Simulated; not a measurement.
# ZnWB6Sr2, PBE: a self-consistent calculation at fixed positions

Program: an electronic-structure code (development build), plane waves with its own PAW datasets. The cell is a known structure type with other elements put in, at an estimated volume. It was generated, and needn't be a real material.

## Input

Lengths are in Å, energies in eV and positions fractional. Keys for the starting density, mixing and convergence are left out.

```yaml
crystal:
  lattice:
    - [0.0, 3.973332, 3.973332]
    - [3.973332, 0.0, 3.973332]
    - [3.973332, 3.973332, 0.0]
  atoms:
    - { symbol: Zn, position: [0.5, 0.5, 0.5] }
    - { symbol: W, position: [0.0, 0.0, 0.0] }
    - { symbol: B, position: [0.725, 0.275, 0.275] }
    - { symbol: B, position: [0.275, 0.725, 0.275] }
    - { symbol: B, position: [0.275, 0.725, 0.725] }
    - { symbol: B, position: [0.725, 0.275, 0.725] }
    - { symbol: B, position: [0.275, 0.275, 0.725] }
    - { symbol: B, position: [0.725, 0.725, 0.275] }
    - { symbol: Sr, position: [0.25, 0.25, 0.25] }
    - { symbol: Sr, position: [0.75, 0.75, 0.75] }
kpoints:
  mp_grid: { grid: [4, 4, 4], shift: [0.0, 0.0, 0.0] }
magnetization:
  spin_polarized: false
scf:
  occupations: { method: fermi_dirac }
  lower_state_search: "off"
hamiltonian:
  pseudopotentials: { kind: paw }
  xc: pbe
basis:
  ecutwfc: 420
```

## Result

- Free energy: -21716.7147 eV per cell, -2171.6715 eV per atom (its zero depends on the PAW datasets)
- Energy extrapolated to zero smearing: -21716.6775 eV per cell
- Valence electrons: 64
- k-points at the start of the run: 8
- Spin: not polarised

Electrons near each atom are the smooth valence density's integral over a sphere (radii in Å: Zn 1.40, W 1.40, B 1.15, Sr 1.40). The spheres may overlap, only waves up to 11 Å⁻¹ are summed, and the values aren't ionic charges.

| Atom | Electrons |
|---|---|
| Zn 1 | 13.84 |
| W 2 | 12.83 |
| B 3 | 2.90 |
| B 4 | 2.90 |
| B 5 | 2.90 |
| B 6 | 2.90 |
| B 7 | 2.90 |
| B 8 | 2.90 |
| Sr 9 | 8.31 |
| Sr 10 | 8.31 |

Long-wave Fourier components of the smooth valence density, as its integral over the cell times exp(-iG·r), in electrons:

| h k l | d, Å | Re | Im |
|---|---|---|---|
| 0 1 0 | 4.588 | -1.53 | 0.00 |
| 1 0 0 | 4.588 | -1.53 | 0.00 |
| 1 1 1 | 4.588 | -1.53 | 0.00 |
| 0 0 1 | 4.588 | -1.53 | 0.00 |
| 1 1 0 | 3.973 | 10.6 | 0.00 |
| 0 1 1 | 3.973 | 10.6 | 0.00 |
| 1 0 1 | 3.973 | 10.6 | 0.00 |
| 1 2 1 | 2.810 | 21.2 | 0.00 |
| 1 -1 0 | 2.810 | 21.2 | 0.00 |
| 2 1 1 | 2.810 | 21.2 | 0.00 |
| 0 1 -1 | 2.810 | 21.2 | 0.00 |
| 1 0 -1 | 2.810 | 21.2 | 0.00 |
| 1 1 2 | 2.810 | 21.2 | 0.00 |
| 0 2 1 | 2.396 | -1.75 | 0.00 |

This state isn't known to be the ground state.
